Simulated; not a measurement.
# TeAg2Nb3S6, PBEsol: a self-consistent calculation at fixed positions

Program: an electronic-structure code (development build), plane waves with its own PAW datasets. The cell is a known structure type with other elements put in, at an estimated volume. It was generated, and needn't be a real material.

## Input

Lengths are in Å, energies in eV and positions fractional. Keys for the starting density, mixing and convergence are left out.

```yaml
crystal:
  lattice:
    - [2.840338, 4.919609, 0.0]
    - [-2.840338, 4.919609, 0.0]
    - [0.0, 0.0, 8.236452]
  atoms:
    - { symbol: Te, position: [0.0, 0.0, 0.0] }
    - { symbol: Ag, position: [0.3333, 0.3334, 0.0] }
    - { symbol: Ag, position: [0.6667, 0.6666, 0.0] }
    - { symbol: Nb, position: [0.3409, 0.6591, 0.5] }
    - { symbol: Nb, position: [0.6591, 0.0, 0.5] }
    - { symbol: Nb, position: [0.0, 0.3409, 0.5] }
    - { symbol: S, position: [0.6667, 0.6666, 0.3153] }
    - { symbol: S, position: [0.6666, 0.6667, 0.6847] }
    - { symbol: S, position: [0.3333, 0.3334, 0.3153] }
    - { symbol: S, position: [0.3333, 0.3333, 0.6847] }
    - { symbol: S, position: [0.0, 0.0, 0.3254] }
    - { symbol: S, position: [0.0, 0.0, 0.6746] }
kpoints:
  mp_grid: { grid: [4, 4, 3], shift: [0.0, 0.0, 0.0] }
magnetization:
  spin_polarized: false
scf:
  occupations: { method: fermi_dirac, width: 0.1085 }
  lower_state_search: "off"
hamiltonian:
  pseudopotentials: { kind: paw }
  xc: pbesol
total_charge: 1
basis:
  ecutwfc: 420
```

## Result

- Free energy: -40763.4824 eV per cell, -3396.9569 eV per atom (its zero depends on the PAW datasets)
- Energy extrapolated to zero smearing: -40763.3509 eV per cell
- Valence electrons: 128
- k-points at the start of the run: 17
- Spin: not polarised

Electrons near each atom are the smooth valence density's integral over a sphere (radii in Å: Te 1.40, Ag 1.40, Nb 1.40, S 1.32). The spheres may overlap, only waves up to 11 Å⁻¹ are summed, and the values aren't ionic charges.

| Atom | Electrons |
|---|---|
| Te 1 | 13.86 |
| Ag 2 | 17.84 |
| Ag 3 | 17.84 |
| Nb 4 | 11.69 |
| Nb 5 | 11.69 |
| Nb 6 | 11.69 |
| S 7 | 5.52 |
| S 8 | 5.52 |
| S 9 | 5.52 |
| S 10 | 5.52 |
| S 11 | 5.53 |
| S 12 | 5.53 |

Long-wave Fourier components of the smooth valence density, as its integral over the cell times exp(-iG·r), in electrons:

| h k l | d, Å | Re | Im |
|---|---|---|---|
| 0 0 1 | 8.236 | 1.72 | 0.00 |
| 0 1 0 | 4.920 | -4.26 | 0.00 |
| 1 0 0 | 4.920 | -4.24 | 0.00 |
| 1 1 0 | 4.920 | -4.24 | 0.00 |
| 0 1 1 | 4.224 | -3.12 | 0.00 |
| 0 1 -1 | 4.224 | -3.12 | 0.00 |
| 1 0 1 | 4.224 | -3.11 | 0.00 |
| 1 0 -1 | 4.224 | -3.11 | 0.00 |
| 1 1 1 | 4.224 | -3.11 | 0.00 |
| 1 1 -1 | 4.224 | -3.11 | 0.00 |
| 0 0 2 | 4.118 | 53.6 | 0.00 |
| 0 1 2 | 3.158 | -3.32 | 0.00 |
| 0 1 -2 | 3.158 | -3.32 | 0.00 |
| 1 0 2 | 3.158 | -3.31 | 0.00 |

This state isn't known to be the ground state.
